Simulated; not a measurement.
# Na2Tl2, a composed functional: a self-consistent calculation at fixed positions

Program: an electronic-structure code (development build), plane waves with its own PAW datasets. The cell matches entry 1522845 of the Crystallography Open Database, at 0.976 times its volume per atom.

## Input

Lengths are in Å, energies in eV and positions fractional. Keys for the starting density, mixing and convergence are left out.

```yaml
crystal:
  lattice:
    - [0.0, 3.700268, 3.700268]
    - [3.700268, 0.0, 3.700268]
    - [3.700268, 3.700268, 0.0]
  atoms:
    - { symbol: Na, position: [0.125, 0.125, 0.125] }
    - { symbol: Na, position: [0.875, 0.875, 0.875] }
    - { symbol: Tl, position: [0.375, 0.375, 0.375] }
    - { symbol: Tl, position: [0.625, 0.625, 0.625] }
kpoints:
  mp_grid: { grid: [3, 3, 3], shift: [0, 0, 0] }
magnetization:
  spin_polarized: false
scf:
  occupations: { method: fermi_dirac }
hamiltonian:
  pseudopotentials: { kind: paw }
  xc:
    exchange: pbe
    correlation: pbe
    exx: { coeff: 0.231, omega: 0.269 }
basis:
  ecutwfc: 420
```

## Result

The hybrid ran on the mesh above. Its free energy and density were then corrected to a 4×4×4 mesh, by adding the change that a PBE run showed between the two meshes.

- Free energy: -25868.0752 eV per cell, -6467.0188 eV per atom (its zero depends on the PAW datasets)
- Valence electrons: 44
- k-points at the start of the run: 4
- Spin: not polarised

Electrons near each atom are the smooth valence density's integral over a sphere (radii in Å: Na 1.40, Tl 1.40). The spheres may overlap, only waves up to 11 Å⁻¹ are summed, and the values aren't ionic charges.

| Atom | Electrons |
|---|---|
| Na 1 | 8.29 |
| Na 2 | 8.29 |
| Tl 3 | 11.32 |
| Tl 4 | 11.32 |

Long-wave Fourier components of the smooth valence density, as its integral over the cell times exp(-iG·r), in electrons:

| h k l | d, Å | Re | Im |
|---|---|---|---|
| 0 0 1 | 4.273 | -2.66 | 0.00 |
| 0 1 0 | 4.273 | -2.66 | 0.00 |
| 1 0 0 | 4.273 | -2.66 | 0.00 |
| 1 1 1 | 4.273 | 2.66 | 0.00 |
| 0 1 -1 | 2.616 | 24.1 | 0.00 |
| 1 0 -1 | 2.616 | 24.1 | 0.00 |
| 1 1 2 | 2.616 | -24.1 | 0.00 |
| 1 2 1 | 2.616 | -24.1 | 0.00 |
| 1 -1 0 | 2.616 | 24.1 | 0.00 |
| 2 1 1 | 2.616 | -24.1 | 0.00 |
| 0 1 2 | 2.231 | -1.65 | 0.00 |
| 0 2 1 | 2.231 | -1.65 | 0.00 |
| 1 0 2 | 2.231 | -1.65 | 0.00 |
| 1 1 -1 | 2.231 | 1.65 | 0.00 |

This state isn't known to be the ground state.
